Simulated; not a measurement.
# AlH3, r2SCAN: a self-consistent calculation at fixed positions

Program: an electronic-structure code (development build), plane waves with its own PAW datasets. The system is an isolated atom, molecule or cluster in a periodic box.

## Input

Lengths are in Å, energies in eV and positions fractional. Keys for the starting density, mixing and convergence are left out.

```yaml
crystal:
  lattice:
    - [12.129744, 0.0, 0.0]
    - [0.0, 12.418987, 0.0]
    - [0.0, 0.0, 10.987323]
  atoms:
    - { symbol: Al, position: [0.484437239, 0.483064019, 0.496383525] }
    - { symbol: H, position: [0.454185194, 0.60353806, 0.492539756] }
    - { symbol: H, position: [0.405915884, 0.39646194, 0.448121497] }
    - { symbol: H, position: [0.594084116, 0.449838025, 0.551878503] }
kpoints:
  mp_grid: { grid: [1, 1, 1], shift: [0.0, 0.0, 0.0] }
magnetization:
  spin_polarized: false
scf:
  occupations: { method: fermi_dirac, width: 0.0181 }
  lower_state_search: "off"
hamiltonian:
  pseudopotentials: { kind: paw }
  xc: r2scan
basis:
  ecutwfc: 500
```

## Result

- Free energy: -586.7585 eV per cell, -146.6896 eV per atom (its zero depends on the PAW datasets)
- Energy extrapolated to zero smearing: -586.7585 eV per cell
- Valence electrons: 6
- k-points at the start of the run: 1
- Spin: not polarised

Electrons near each atom are the smooth valence density's integral over a sphere (radii in Å: Al 1.40, H 0.66). The spheres may overlap, only waves up to 11 Å⁻¹ are summed, and the values aren't ionic charges.

| Atom | Electrons |
|---|---|
| Al 1 | 2.44 |
| H 2 | 0.71 |
| H 3 | 0.72 |
| H 4 | 0.72 |

Long-wave Fourier components of the smooth valence density, as its integral over the cell times exp(-iG·r), in electrons:

| h k l | d, Å | Re | Im |
|---|---|---|---|
| 0 1 0 | 12.419 | -5.12 | -0.59 |
| 1 0 0 | 12.130 | -5.21 | -0.54 |
| 0 0 1 | 10.987 | -5.54 | -0.10 |
| 1 1 0 | 8.678 | 4.44 | 0.76 |
| 1 -1 0 | 8.678 | 4.46 | -0.06 |
| 0 1 1 | 8.229 | 4.63 | 0.53 |
| 0 1 -1 | 8.229 | 4.81 | 0.48 |
| 1 0 1 | 8.143 | 4.34 | 0.60 |
| 1 0 -1 | 8.143 | 5.30 | 0.42 |
| 1 1 1 | 6.810 | -3.63 | -0.52 |
| 1 1 -1 | 6.810 | -4.60 | -0.82 |
| 1 -1 1 | 6.810 | -3.76 | -0.19 |
| 1 -1 -1 | 6.810 | -4.45 | 0.22 |
| 0 2 0 | 6.210 | 3.00 | 0.97 |

This state isn't known to be the ground state.
